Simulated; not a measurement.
# S8Lu4Cd2, PBE: a self-consistent calculation at fixed positions

Program: an electronic-structure code (development build), plane waves with its own PAW datasets. The cell matches entry 1537166 of the Crystallography Open Database, at 1.015 times its volume per atom.

## Input

Lengths are in Å, energies in eV and positions fractional. Keys for the starting density, mixing and convergence are left out.

```yaml
crystal:
  lattice:
    - [0.0, 5.499899, 5.499899]
    - [5.499899, 0.0, 5.499899]
    - [5.499899, 5.499899, 0.0]
  atoms:
    - { symbol: S, position: [0.378, 0.378, 0.378] }
    - { symbol: S, position: [0.384, 0.872, 0.872] }
    - { symbol: S, position: [0.378, 0.378, 0.866] }
    - { symbol: S, position: [0.872, 0.384, 0.872] }
    - { symbol: S, position: [0.866, 0.378, 0.378] }
    - { symbol: S, position: [0.872, 0.872, 0.872] }
    - { symbol: S, position: [0.378, 0.866, 0.378] }
    - { symbol: S, position: [0.872, 0.872, 0.384] }
    - { symbol: Lu, position: [0.625, 0.625, 0.625] }
    - { symbol: Lu, position: [0.125, 0.625, 0.625] }
    - { symbol: Lu, position: [0.625, 0.625, 0.125] }
    - { symbol: Lu, position: [0.625, 0.125, 0.625] }
    - { symbol: Cd, position: [0.0, 0.0, 0.0] }
    - { symbol: Cd, position: [0.25, 0.25, 0.25] }
kpoints:
  mp_grid: { grid: [3, 3, 3], shift: [0.0, 0.0, 0.0] }
magnetization:
  spin_polarized: false
scf:
  occupations: { method: fermi_dirac }
  lower_state_search: "off"
hamiltonian:
  pseudopotentials: { kind: paw }
  xc: pbe
basis:
  ecutwfc: 420
```

## Result

- Free energy: -82677.6137 eV per cell, -5905.5438 eV per atom (its zero depends on the PAW datasets)
- Energy extrapolated to zero smearing: -82677.6132 eV per cell
- Valence electrons: 188
- k-points at the start of the run: 4
- Spin: not polarised

Electrons near each atom are the smooth valence density's integral over a sphere (radii in Å: S 1.32, Lu 1.40, Cd 1.40). The spheres may overlap, only waves up to 11 Å⁻¹ are summed, and the values aren't ionic charges.

| Atom | Electrons |
|---|---|
| S 1 | 5.45 |
| S 2 | 5.45 |
| S 3 | 5.45 |
| S 4 | 5.45 |
| S 5 | 5.45 |
| S 6 | 5.45 |
| S 7 | 5.45 |
| S 8 | 5.45 |
| Lu 9 | 22.82 |
| Lu 10 | 22.82 |
| Lu 11 | 22.82 |
| Lu 12 | 22.82 |
| Cd 13 | 18.89 |
| Cd 14 | 18.89 |

Long-wave Fourier components of the smooth valence density, as its integral over the cell times exp(-iG·r), in electrons:

| h k l | d, Å | Re | Im |
|---|---|---|---|
| 0 1 0 | 6.351 | -14.6 | 14.6 |
| 1 0 0 | 6.351 | -14.6 | 14.6 |
| 1 1 1 | 6.351 | -14.6 | -14.6 |
| 0 0 1 | 6.351 | -14.6 | 14.6 |
| 0 1 -1 | 3.889 | 30.8 | 0.00 |
| 1 0 -1 | 3.889 | 30.8 | 0.00 |
| 1 1 2 | 3.889 | 30.8 | 0.00 |
| 1 2 1 | 3.889 | 30.8 | 0.00 |
| 1 -1 0 | 3.889 | 30.8 | 0.00 |
| 2 1 1 | 3.889 | 30.8 | 0.00 |
| 0 2 1 | 3.317 | 39.7 | 39.7 |
| 1 2 2 | 3.317 | 39.7 | -39.7 |
| 2 0 1 | 3.317 | 39.7 | 39.7 |
| 2 1 2 | 3.317 | 39.7 | -39.7 |

This state isn't known to be the ground state.
